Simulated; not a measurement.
# K2P6RhNa, a composed functional: a self-consistent calculation at fixed positions

Program: an electronic-structure code (development build), plane waves with its own PAW datasets. The cell is disordered. It was generated, and needn't be a real material.

## Input

Lengths are in Å, energies in eV and positions fractional. Keys for the starting density, mixing and convergence are left out.

```yaml
crystal:
  lattice:
    - [5.64606, -1.979512, 0.29558]
    - [0.433652, 7.096321, -1.053567]
    - [0.223222, 0.783648, 4.902471]
  atoms:
    - { symbol: K, position: [0.008236, 0.860174, 0.307058] }
    - { symbol: K, position: [0.308275, 0.317159, 0.022286] }
    - { symbol: P, position: [0.052527, 0.306769, 0.532892] }
    - { symbol: P, position: [0.465212, 0.719891, 0.437566] }
    - { symbol: P, position: [0.606901, 0.047968, 0.529254] }
    - { symbol: P, position: [0.908735, 0.033284, 0.807396] }
    - { symbol: P, position: [0.173198, 0.664153, 0.848947] }
    - { symbol: P, position: [0.804895, 0.263461, 0.0718] }
    - { symbol: Rh, position: [0.501158, 0.939257, 0.02016] }
    - { symbol: Na, position: [0.675317, 0.435556, 0.505778] }
kpoints:
  mp_grid: { grid: [3, 3, 4], shift: [0.0, 0.5, 0.5] }
magnetization:
  spin_polarized: false
scf:
  occupations: { method: gaussian, width: 0.014 }
  lower_state_search: "off"
hamiltonian:
  pseudopotentials: { kind: paw }
  xc: { exchange: { slater: 0.41, rpbe: 0.59 }, correlation: pbe }
basis:
  ecutwfc: 420
```

## Result

- Free energy: -15273.7219 eV per cell, -1527.3722 eV per atom (its zero depends on the PAW datasets)
- Energy extrapolated to zero smearing: -15273.7214 eV per cell
- Valence electrons: 74
- k-points at the start of the run: 18
- Spin: not polarised

Electrons near each atom are the smooth valence density's integral over a sphere (radii in Å: K 1.40, P 1.39, Rh 1.40, Na 1.40). The spheres may overlap, only waves up to 11 Å⁻¹ are summed, and the values aren't ionic charges.

| Atom | Electrons |
|---|---|
| K 1 | 7.96 |
| K 2 | 8.00 |
| P 3 | 4.36 |
| P 4 | 4.37 |
| P 5 | 4.55 |
| P 6 | 4.67 |
| P 7 | 4.18 |
| P 8 | 4.40 |
| Rh 9 | 16.26 |
| Na 10 | 8.44 |

Long-wave Fourier components of the smooth valence density, as its integral over the cell times exp(-iG·r), in electrons:

| h k l | d, Å | Re | Im |
|---|---|---|---|
| 0 1 0 | 6.904 | 11.8 | -1.00 |
| 1 0 0 | 5.751 | -10.6 | 2.42 |
| 1 -1 0 | 5.182 | -9.48 | 4.32 |
| 0 0 1 | 4.964 | 7.23 | -4.44 |
| 0 1 1 | 4.080 | 17.1 | -3.29 |
| 0 1 -1 | 3.983 | 10.1 | 3.14 |
| 1 1 0 | 3.917 | -2.36 | -0.71 |
| 1 0 1 | 3.843 | -9.33 | -10.8 |
| 1 0 -1 | 3.678 | -9.19 | -10.5 |
| 1 -1 1 | 3.623 | -12.3 | 7.02 |
| 1 -1 -1 | 3.548 | -3.18 | 11.8 |
| 0 2 0 | 3.452 | 5.29 | 19.9 |
| 1 -2 0 | 3.406 | -9.90 | 14.5 |
| 1 1 1 | 3.144 | -15.3 | 4.29 |

This state isn't known to be the ground state.
